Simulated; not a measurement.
# Nb6Ir2, a composed functional: a self-consistent calculation at fixed positions

Program: an electronic-structure code (development build), plane waves with its own PAW datasets. The cell is a known structure type with other elements put in, at an estimated volume. It was generated, and needn't be a real material.

## Input

Lengths are in Å, energies in eV and positions fractional. Keys for the starting density, mixing and convergence are left out.

```yaml
crystal:
  lattice:
    - [5.067892, 0.0, 0.0]
    - [0.0, 5.067892, 0.0]
    - [0.0, 0.0, 5.067892]
  atoms:
    - { symbol: Nb, position: [0.25, 0.0, 0.5] }
    - { symbol: Nb, position: [0.5, 0.75, 0.0] }
    - { symbol: Nb, position: [0.75, 0.0, 0.5] }
    - { symbol: Nb, position: [0.5, 0.25, 0.0] }
    - { symbol: Nb, position: [0.0, 0.5, 0.75] }
    - { symbol: Nb, position: [0.0, 0.5, 0.25] }
    - { symbol: Ir, position: [0.0, 0.0, 0.0] }
    - { symbol: Ir, position: [0.5, 0.5, 0.5] }
kpoints:
  mp_grid: { grid: [2, 2, 2], shift: [0, 0, 0] }
magnetization:
  spin_polarized: false
scf:
  occupations: { method: fermi_dirac, width: 0.1224 }
hamiltonian:
  pseudopotentials: { kind: paw }
  xc: { exchange: pbe, correlation: pbe, exx: { coeff: 0.224 } }
basis:
  ecutwfc: 420
```

## Result

The hybrid ran on the mesh above. Its free energy and density were then corrected to a 4×4×4 mesh, by adding the change that a PBE run showed between the two meshes.

- Free energy: -51195.0292 eV per cell, -6399.3787 eV per atom (its zero depends on the PAW datasets)
- Valence electrons: 112
- k-points at the start of the run: 4
- Spin: not polarised

Electrons near each atom are the smooth valence density's integral over a sphere (radii in Å: Nb 1.40, Ir 1.40). The spheres may overlap, only waves up to 11 Å⁻¹ are summed, and the values aren't ionic charges.

| Atom | Electrons |
|---|---|
| Nb 1 | 11.61 |
| Nb 2 | 11.61 |
| Nb 3 | 11.61 |
| Nb 4 | 11.61 |
| Nb 5 | 11.61 |
| Nb 6 | 11.61 |
| Ir 7 | 16.24 |
| Ir 8 | 16.24 |

Long-wave Fourier components of the smooth valence density, as its integral over the cell times exp(-iG·r), in electrons:

| h k l | d, Å | Re | Im |
|---|---|---|---|
| 0 1 1 | 3.583 | 6.97 | 0.00 |
| 0 1 -1 | 3.583 | 6.97 | 0.00 |
| 1 0 1 | 3.583 | 6.97 | 0.00 |
| 1 0 -1 | 3.583 | 6.97 | 0.00 |
| 1 1 0 | 3.583 | 6.97 | 0.00 |
| 1 -1 0 | 3.583 | 6.97 | 0.00 |
| 0 0 2 | 2.534 | 27.7 | 0.00 |
| 0 2 0 | 2.534 | 27.7 | 0.00 |
| 2 0 0 | 2.534 | 27.7 | 0.00 |
| 0 1 2 | 2.266 | 18.2 | 0.00 |
| 0 1 -2 | 2.266 | 18.2 | 0.00 |
| 0 2 1 | 2.266 | -18.2 | 0.00 |
| 0 2 -1 | 2.266 | -18.2 | 0.00 |
| 1 0 2 | 2.266 | -18.2 | 0.00 |

This state isn't known to be the ground state.
